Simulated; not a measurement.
# Ca2Pb6, a composed functional: a self-consistent calculation at fixed positions

Program: an electronic-structure code (development build), plane waves with its own PAW datasets. The cell is strained, with displaced atoms. It was generated, and needn't be a real material.

## Input

Lengths are in Å, energies in eV and positions fractional. Keys for the starting density, mixing and convergence are left out.

```yaml
crystal:
  lattice:
    - [5.057025, -0.021222, -4.953653]
    - [-9.0e-05, 4.927867, 0.021132]
    - [5.044456, 0.021042, 4.941085]
  atoms:
    - { symbol: Ca, position: [0.998476, 0.018138, 0.01362] }
    - { symbol: Ca, position: [0.503974, 0.014652, 0.517823] }
    - { symbol: Pb, position: [0.255565, 0.498308, 0.749328] }
    - { symbol: Pb, position: [0.752294, 0.517137, 0.251372] }
    - { symbol: Pb, position: [0.01769, 0.006043, 0.488584] }
    - { symbol: Pb, position: [0.492957, 0.990206, 0.978432] }
    - { symbol: Pb, position: [0.25651, 0.492788, 0.246711] }
    - { symbol: Pb, position: [0.758371, 0.501965, 0.753241] }
kpoints:
  mp_grid: { grid: [3, 4, 3], shift: [0.0, 0.5, 0.5] }
magnetization:
  spin_polarized: false
scf:
  occupations: { method: fermi_dirac }
  lower_state_search: "off"
hamiltonian:
  pseudopotentials: { kind: paw }
  xc: { exchange: r2scan, correlation: pbe }
basis:
  ecutwfc: 500
```

## Result

- Free energy: -75160.4799 eV per cell, -9395.0600 eV per atom (its zero depends on the PAW datasets)
- Energy extrapolated to zero smearing: -75160.4421 eV per cell
- Valence electrons: 104
- k-points at the start of the run: 18
- Spin: not polarised

Electrons near each atom are the smooth valence density's integral over a sphere (radii in Å: Ca 1.40, Pb 1.40). The spheres may overlap, only waves up to 11 Å⁻¹ are summed, and the values aren't ionic charges.

| Atom | Electrons |
|---|---|
| Ca 1 | 8.35 |
| Ca 2 | 8.36 |
| Pb 3 | 12.00 |
| Pb 4 | 11.98 |
| Pb 5 | 11.99 |
| Pb 6 | 12.00 |
| Pb 7 | 11.99 |
| Pb 8 | 11.98 |

Long-wave Fourier components of the smooth valence density, as its integral over the cell times exp(-iG·r), in electrons:

| h k l | d, Å | Re | Im |
|---|---|---|---|
| 1 0 0 | 7.077 | -0.17 | -1.60 |
| 0 0 1 | 7.060 | 0.28 | 1.00 |
| 1 0 1 | 5.051 | -6.36 | -2.74 |
| 1 0 -1 | 4.947 | -6.29 | 3.83 |
| 0 1 0 | 4.928 | -6.44 | -0.63 |
| 1 -1 0 | 4.056 | 1.71 | -0.14 |
| 0 1 1 | 4.052 | 0.14 | 1.51 |
| 1 1 0 | 4.032 | -1.65 | -2.26 |
| 0 1 -1 | 4.029 | -0.82 | 0.05 |
| 2 0 0 | 3.539 | -5.18 | 1.16 |
| 0 0 2 | 3.530 | -5.69 | 1.15 |
| 1 -1 1 | 3.527 | -4.97 | -2.54 |
| 1 1 1 | 3.527 | -4.99 | -3.25 |
| 1 -1 -1 | 3.506 | -5.03 | 6.55 |

This state isn't known to be the ground state.
